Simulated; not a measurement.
# Os, PBE: a self-consistent calculation at fixed positions

Program: an electronic-structure code (development build), plane waves with its own PAW datasets. The system is an isolated atom, molecule or cluster in a periodic box.

## Input

Lengths are in Å, energies in eV and positions fractional. Keys for the starting density, mixing and convergence are left out.

```yaml
crystal:
  lattice:
    - [8.297351, 0.0, 0.0]
    - [0.0, 7.912379, 0.0]
    - [0.0, 0.0, 5.416779]
  atoms:
    - { symbol: Os, position: [0.554509, 0.580632, 0.408767] }
kpoints:
  mp_grid: { grid: [1, 1, 1], shift: [0.0, 0.0, 0.0] }
magnetization:
  spin_polarized: false
scf:
  occupations: { method: fermi_dirac }
  lower_state_search: "off"
hamiltonian:
  pseudopotentials: { kind: paw }
  xc: pbe
basis:
  ecutwfc: 420
```

## Result

- Free energy: -11374.6055 eV per cell, -11374.6055 eV per atom (its zero depends on the PAW datasets)
- Energy extrapolated to zero smearing: -11374.2436 eV per cell
- Valence electrons: 16
- k-points at the start of the run: 1
- Spin: not polarised

Electrons near each atom are the smooth valence density's integral over a sphere (radii in Å: Os 1.40). The spheres may overlap, only waves up to 11 Å⁻¹ are summed, and the values aren't ionic charges.

| Atom | Electrons |
|---|---|
| Os 1 | 14.01 |

Long-wave Fourier components of the smooth valence density, as its integral over the cell times exp(-iG·r), in electrons:

| h k l | d, Å | Re | Im |
|---|---|---|---|
| 1 0 0 | 8.297 | -13.8 | 4.92 |
| 0 1 0 | 7.912 | -12.7 | 7.04 |
| 1 1 0 | 5.726 | 8.83 | -10.0 |
| 1 -1 0 | 5.726 | 13.2 | 2.18 |
| 0 0 1 | 5.417 | -10.9 | -7.04 |
| 1 0 1 | 4.536 | 11.7 | 2.75 |
| 1 0 -1 | 4.536 | 7.33 | -9.54 |
| 0 1 1 | 4.470 | 11.9 | 0.80 |
| 0 1 -1 | 4.470 | 5.63 | -10.5 |
| 2 0 0 | 4.149 | 8.96 | -7.32 |
| 0 2 0 | 3.956 | 5.95 | -9.54 |
| 1 1 1 | 3.935 | -10.7 | 3.03 |
| 1 1 -1 | 3.935 | -1.64 | 11.0 |
| 1 -1 1 | 3.935 | -8.23 | -7.47 |

This state isn't known to be the ground state.
